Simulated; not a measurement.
# K3Br3, r2SCAN: a self-consistent calculation at fixed positions

Program: an electronic-structure code (development build), plane waves with its own PAW datasets. The cell is a known structure type with other elements put in, at an estimated volume, with no exact symmetry. It was generated, and needn't be a real material.

## Input

Lengths are in Å, energies in eV and positions fractional. Keys for the starting density, mixing and convergence are left out.

```yaml
crystal:
  lattice:
    - [2.34449908, 3.99473699, -0.01850322]
    - [-4.6317283, -0.03307645, 0.05549977]
    - [-0.15250886, 0.0293394, 12.41790726]
  atoms:
    - { symbol: K, position: [0.98839, 0.96074, 0.43727] }
    - { symbol: K, position: [0.948488, 0.983783, 0.768278] }
    - { symbol: K, position: [0.002517, 0.008472, 0.085396] }
    - { symbol: Br, position: [0.642304, 0.263267, 0.606923] }
    - { symbol: Br, position: [0.709721, 0.297973, 0.936411] }
    - { symbol: Br, position: [0.643213, 0.313581, 0.262734] }
kpoints:
  mp_grid: { grid: [5, 5, 2], shift: [0.0, 0.5, 0.5] }
magnetization:
  spin_polarized: false
scf:
  occupations: { method: fermi_dirac }
  lower_state_search: "off"
hamiltonian:
  pseudopotentials: { kind: paw }
  xc: r2scan
basis:
  ecutwfc: 500
```

## Result

- Free energy: -13017.3944 eV per cell, -2169.5657 eV per atom (its zero depends on the PAW datasets)
- Energy extrapolated to zero smearing: -13017.3944 eV per cell
- Valence electrons: 48
- k-points at the start of the run: 25
- Spin: not polarised

Electrons near each atom are the smooth valence density's integral over a sphere (radii in Å: K 1.40, Br 1.40). The spheres may overlap, only waves up to 11 Å⁻¹ are summed, and the values aren't ionic charges.

| Atom | Electrons |
|---|---|
| K 1 | 7.80 |
| K 2 | 7.83 |
| K 3 | 7.83 |
| Br 4 | 6.12 |
| Br 5 | 6.14 |
| Br 6 | 6.10 |

Long-wave Fourier components of the smooth valence density, as its integral over the cell times exp(-iG·r), in electrons:

| h k l | d, Å | Re | Im |
|---|---|---|---|
| 0 0 1 | 12.415 | 0.83 | 0.90 |
| 0 0 2 | 6.207 | 1.13 | -0.16 |
| 0 0 3 | 4.138 | -0.03 | -5.23 |
| 1 -1 0 | 4.027 | 9.31 | -8.81 |
| 1 0 0 | 3.978 | 11.7 | 13.5 |
| 0 1 0 | 3.977 | 15.0 | -10.8 |
| 1 -1 -1 | 3.852 | 2.25 | 2.66 |
| 0 1 1 | 3.813 | -0.16 | -0.11 |
| 1 -1 1 | 3.810 | -2.99 | 1.03 |
| 1 0 1 | 3.794 | -0.55 | 1.49 |
| 1 0 -1 | 3.783 | 3.71 | -0.20 |
| 0 1 -1 | 3.762 | -0.37 | -3.21 |
| 1 -1 -2 | 3.408 | 0.19 | -0.85 |
| 0 1 2 | 3.385 | -0.20 | -0.17 |

This state isn't known to be the ground state.
